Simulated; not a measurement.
# SmSe, HSE06: a self-consistent calculation at fixed positions

Program: an electronic-structure code (development build), plane waves with its own PAW datasets. The cell is a known structure type with other elements put in, at an estimated volume. It was generated, and needn't be a real material.

## Input

Lengths are in Å, energies in eV and positions fractional. Keys for the starting density, mixing and convergence are left out.

```yaml
crystal:
  lattice:
    - [0.0, 3.033349, 3.033349]
    - [3.033349, 0.0, 3.033349]
    - [3.033349, 3.033349, 0.0]
  atoms:
    - { symbol: Sm, position: [0.0, 0.0, 0.0], spin: 5.0 }
    - { symbol: Se, position: [0.5, 0.5, 0.5] }
kpoints:
  mp_grid: { grid: [3, 3, 3], shift: [0, 0, 0] }
magnetization:
  spin_polarized: true
scf:
  occupations: { method: fermi_dirac }
hamiltonian:
  pseudopotentials: { kind: paw }
  xc: hse06
basis:
  ecutwfc: 420
```

## Result

The hybrid ran on the mesh above. Its free energy and density were then corrected to a 5×5×5 mesh, by adding the change that a PBE run showed between the two meshes.

- Free energy: -13721.5648 eV per cell, -6860.7824 eV per atom (its zero depends on the PAW datasets)
- Valence electrons: 32
- Spin: collinear
- Total spin moment of the cell: about 6.0 μB

Electrons near each atom are the smooth valence density's integral over a sphere (radii in Å: Sm 1.40, Se 1.40). The spheres may overlap, only waves up to 11 Å⁻¹ are summed, and the values aren't ionic charges. The spin moments are the program's own, from other spheres that don't overlap.

| Atom | Electrons | Spin moment, μB |
|---|---|---|
| Sm 1 | 13.81 | 5.85 |
| Se 2 | 15.19 | -0.05 |

Long-wave Fourier components of the smooth valence density, as its integral over the cell times exp(-iG·r), in electrons:

| h k l | d, Å | Re | Im |
|---|---|---|---|
| 0 0 1 | 3.503 | -1.95 | 0.00 |
| 0 1 0 | 3.503 | -1.95 | 0.00 |
| 1 0 0 | 3.503 | -1.95 | 0.00 |
| 1 1 1 | 3.503 | -1.95 | 0.00 |
| 0 1 1 | 3.033 | 20.0 | 0.00 |
| 1 0 1 | 3.033 | 20.0 | 0.00 |
| 1 1 0 | 3.033 | 20.0 | 0.00 |
| 0 1 -1 | 2.145 | 14.2 | 0.00 |
| 1 0 -1 | 2.145 | 14.2 | 0.00 |
| 1 1 2 | 2.145 | 14.2 | 0.00 |
| 1 2 1 | 2.145 | 14.2 | 0.00 |
| 1 -1 0 | 2.145 | 14.2 | 0.00 |
| 2 1 1 | 2.145 | 14.2 | 0.00 |
| 0 1 2 | 1.829 | -2.53 | 0.00 |

This state isn't known to be the ground state. A hybrid can settle in a wrong state on a partly filled d or f shell, so these values are doubtful.
